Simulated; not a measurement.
# PtCoF6, r2SCAN +U: a self-consistent calculation at fixed positions

Program: an electronic-structure code (development build), plane waves with its own PAW datasets. The cell is strained, with displaced atoms. It was generated, and needn't be a real material.

## Input

Lengths are in Å, energies in eV and positions fractional. Keys for the starting density, mixing and convergence are left out.

```yaml
crystal:
  lattice:
    - [4.902697, 0.229789, 0.057395]
    - [-2.252346, 4.130886, -0.104246]
    - [-0.079827, -2.910832, 4.91847]
  atoms:
    - { symbol: Pt, position: [0.008123, 0.012163, 0.997476] }
    - { symbol: Co, position: [0.496997, 0.011721, 0.490291] }
    - { symbol: F, position: [0.240808, 0.873551, 0.709838] }
    - { symbol: F, position: [0.898441, 0.204333, 0.801418] }
    - { symbol: F, position: [0.59095, 0.497401, 0.747282] }
    - { symbol: F, position: [0.785232, 0.096107, 0.242932] }
    - { symbol: F, position: [0.157579, 0.940508, 0.250736] }
    - { symbol: F, position: [0.395607, 0.449555, 0.21715] }
kpoints:
  mp_grid: { grid: [4, 5, 4], shift: [0.0, 0.5, 0.5] }
magnetization:
  spin_polarized: true
scf:
  occupations: { method: fermi_dirac, width: 0.0146 }
hamiltonian:
  pseudopotentials: { kind: paw }
  xc: r2scan
  hubbard:
    projectors: all-electron-ortho-atomic
    sites: [{ species: Co, l: d, u_eff: 6.29 }]
basis:
  ecutwfc: 500
```

## Result

- Free energy: -22521.8907 eV per cell, -2815.2363 eV per atom (its zero depends on the PAW datasets)
- Energy extrapolated to zero smearing: -22521.8907 eV per cell
- Valence electrons: 77
- k-points at the start of the run: 40
- Spin: collinear
- Total spin moment of the cell: about 3.0 μB

Electrons near each atom are the smooth valence density's integral over a sphere (radii in Å: Pt 1.40, Co 1.39, F 0.96). The spheres may overlap, only waves up to 11 Å⁻¹ are summed, and the values aren't ionic charges. The spin moments are the program's own, from other spheres that don't overlap.

| Atom | Electrons | Spin moment, μB |
|---|---|---|
| Pt 1 | 17.82 | 0.02 |
| Co 2 | 16.52 | 2.59 |
| F 3 | 6.75 | 0.02 |
| F 4 | 6.76 | 0.01 |
| F 5 | 6.73 | 0.02 |
| F 6 | 6.84 | 0.01 |
| F 7 | 6.87 | 0.01 |
| F 8 | 6.77 | 0.01 |

Eigenvalues of the Hubbard occupation matrices (spin up; spin down):

- Co 2 3d: 0.99 0.99 1.00 1.00 1.00; 0.02 0.06 0.07 0.99 1.00

Long-wave Fourier components of the smooth valence density, as the integral over the cell of the density times exp(-iG·r), in electrons:

| h k l | d, Å | Re | Im |
|---|---|---|---|
| 0 0 1 | 4.865 | 1.55 | -0.94 |
| 1 0 0 | 4.230 | -0.76 | -3.03 |
| 0 1 -1 | 4.102 | -0.51 | 2.54 |
| 1 -1 0 | 3.881 | 2.62 | -1.43 |
| 1 0 -1 | 3.771 | 30.1 | 0.85 |
| 1 -1 1 | 3.612 | 30.4 | 0.82 |
| 0 1 0 | 3.604 | 29.9 | -6.50 |
| 1 0 1 | 2.818 | 19.2 | 2.37 |
| 0 1 -2 | 2.813 | 13.9 | -1.00 |
| 1 -1 -1 | 2.666 | 18.8 | 8.14 |
| 1 1 -1 | 2.548 | 8.16 | -2.87 |
| 2 -1 0 | 2.443 | -0.76 | 2.88 |
| 0 0 2 | 2.432 | -7.14 | -0.32 |
| 1 0 -2 | 2.430 | 2.69 | -1.99 |

This state isn't known to be the ground state.
